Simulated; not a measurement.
# Sb8Os4, PBE: a self-consistent calculation at fixed positions

Program: an electronic-structure code (development build), plane waves with its own PAW datasets. The cell is a crystal's, with a point defect. It was generated, and needn't be a real material.

## Input

Lengths are in Å, energies in eV and positions fractional. Keys for the starting density, mixing and convergence are left out.

```yaml
crystal:
  lattice:
    - [5.98071, -0.02886, -0.01228]
    - [-0.039116, 6.690419, 3.23744]
    - [-0.013277, 0.011762, 6.450397]
  atoms:
    - { symbol: Sb, position: [0.183999, 0.343598, 0.333787] }
    - { symbol: Sb, position: [0.174734, 0.3546, 0.825826] }
    - { symbol: Sb, position: [0.818649, 0.648914, 0.182278] }
    - { symbol: Sb, position: [0.80414, 0.627942, 0.699829] }
    - { symbol: Sb, position: [0.671202, 0.117909, 0.201815] }
    - { symbol: Sb, position: [0.678467, 0.141421, 0.693757] }
    - { symbol: Sb, position: [0.300663, 0.876478, 0.300089] }
    - { symbol: Os, position: [0.290602, 0.874009, 0.805725] }
    - { symbol: Sb, position: [0.002279, 0.995154, 0.006753] }
    - { symbol: Os, position: [0.01398, 0.000459, 0.509295] }
    - { symbol: Os, position: [0.509703, 0.491704, 0.997619] }
    - { symbol: Os, position: [0.515511, 0.492967, 0.48488] }
kpoints:
  mp_grid: { grid: [3, 3, 3], shift: [0.0, 0.0, 0.5] }
magnetization:
  spin_polarized: false
scf:
  occupations: { method: fermi_dirac }
  lower_state_search: "off"
hamiltonian:
  pseudopotentials: { kind: paw }
  xc: pbe
basis:
  ecutwfc: 420
```

## Result

- Free energy: -97404.3714 eV per cell, -8117.0310 eV per atom (its zero depends on the PAW datasets)
- Energy extrapolated to zero smearing: -97404.2553 eV per cell
- Valence electrons: 184
- k-points at the start of the run: 14
- Spin: not polarised

Electrons near each atom are the smooth valence density's integral over a sphere (radii in Å: Sb 1.40, Os 1.40). The spheres may overlap, only waves up to 11 Å⁻¹ are summed, and the values aren't ionic charges.

| Atom | Electrons |
|---|---|
| Sb 1 | 13.28 |
| Sb 2 | 13.27 |
| Sb 3 | 13.37 |
| Sb 4 | 13.31 |
| Sb 5 | 13.30 |
| Sb 6 | 13.28 |
| Sb 7 | 13.39 |
| Os 8 | 14.79 |
| Sb 9 | 13.76 |
| Os 10 | 15.17 |
| Os 11 | 14.91 |
| Os 12 | 14.97 |

Long-wave Fourier components of the smooth valence density, as its integral over the cell times exp(-iG·r), in electrons:

| h k l | d, Å | Re | Im |
|---|---|---|---|
| 0 1 0 | 6.684 | 4.04 | -2.12 |
| 1 0 0 | 5.981 | 0.48 | -1.30 |
| 0 1 1 | 5.818 | -0.14 | 1.86 |
| 0 0 1 | 5.801 | -0.02 | 0.52 |
| 1 -1 0 | 4.479 | 26.9 | -9.99 |
| 1 1 0 | 4.436 | 23.0 | -4.03 |
| 1 -1 -1 | 4.187 | -2.16 | 1.71 |
| 1 0 1 | 4.165 | 0.26 | 2.78 |
| 1 0 -1 | 4.163 | 0.10 | -1.35 |
| 1 1 1 | 4.154 | 1.29 | 3.73 |
| 0 2 1 | 3.673 | -0.50 | 0.46 |
| 0 1 -1 | 3.660 | -1.39 | 4.76 |
| 0 2 0 | 3.342 | 29.4 | 2.49 |
| 0 1 2 | 3.225 | -0.41 | -7.49 |

This state isn't known to be the ground state.
